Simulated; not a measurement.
# AsBI4, r2SCAN: a self-consistent calculation at fixed positions

Program: an electronic-structure code (development build), plane waves with its own PAW datasets. The cell is a known structure type with other elements put in, then strained and with its atoms displaced. It was generated, and needn't be a real material.

## Input

Lengths are in Å, energies in eV and positions fractional. Keys for the starting density, mixing and convergence are left out.

```yaml
crystal:
  lattice:
    - [0.027964, 6.629264, -0.008533]
    - [6.625924, 0.027964, -0.015088]
    - [3.338444, 3.335118, -4.992494]
  atoms:
    - { symbol: As, position: [0.001128, 0.996782, 0.003692] }
    - { symbol: B, position: [0.745001, 0.23865, 0.509603] }
    - { symbol: I, position: [0.393679, 0.30229, 0.722456] }
    - { symbol: I, position: [0.70019, 0.119786, 0.28126] }
    - { symbol: I, position: [0.874946, 0.969254, 0.724147] }
    - { symbol: I, position: [0.023969, 0.600364, 0.279104] }
kpoints:
  mp_grid: { grid: [3, 3, 4], shift: [0.5, 0.0, 0.0] }
magnetization:
  spin_polarized: false
scf:
  occupations: { method: fermi_dirac }
  lower_state_search: "off"
hamiltonian:
  pseudopotentials: { kind: paw }
  xc: r2scan
basis:
  ecutwfc: 500
```

## Result

- Free energy: -35127.2644 eV per cell, -5854.5441 eV per atom (its zero depends on the PAW datasets)
- Energy extrapolated to zero smearing: -35127.2196 eV per cell
- Valence electrons: 86
- k-points at the start of the run: 19
- Spin: not polarised

Electrons near each atom are the smooth valence density's integral over a sphere (radii in Å: As 1.40, B 1.15, I 1.40). The spheres may overlap, only waves up to 11 Å⁻¹ are summed, and the values aren't ionic charges.

| Atom | Electrons |
|---|---|
| As 1 | 14.45 |
| B 2 | 2.88 |
| I 3 | 15.25 |
| I 4 | 15.26 |
| I 5 | 15.26 |
| I 6 | 15.24 |

Long-wave Fourier components of the smooth valence density, as its integral over the cell times exp(-iG·r), in electrons:

| h k l | d, Å | Re | Im |
|---|---|---|---|
| 0 1 1 | 5.528 | 20.8 | 14.9 |
| 1 0 1 | 5.525 | 21.4 | -15.7 |
| 1 0 0 | 5.512 | 21.5 | 14.9 |
| 0 1 0 | 5.505 | 21.4 | -14.1 |
| 0 0 1 | 4.981 | 0.70 | -0.06 |
| 1 1 1 | 4.706 | 8.24 | -1.53 |
| 1 -1 0 | 4.667 | 9.06 | 0.24 |
| 1 1 2 | 3.429 | 12.8 | -37.6 |
| 1 1 0 | 3.412 | 11.7 | 38.0 |
| 1 -1 -1 | 3.408 | 12.9 | -37.7 |
| 1 -1 1 | 3.403 | 12.9 | 36.8 |
| 2 0 1 | 3.314 | -19.2 | -1.25 |
| 0 2 1 | 3.313 | -20.3 | 0.00 |
| 0 1 2 | 2.974 | 2.31 | 4.28 |

This state isn't known to be the ground state.
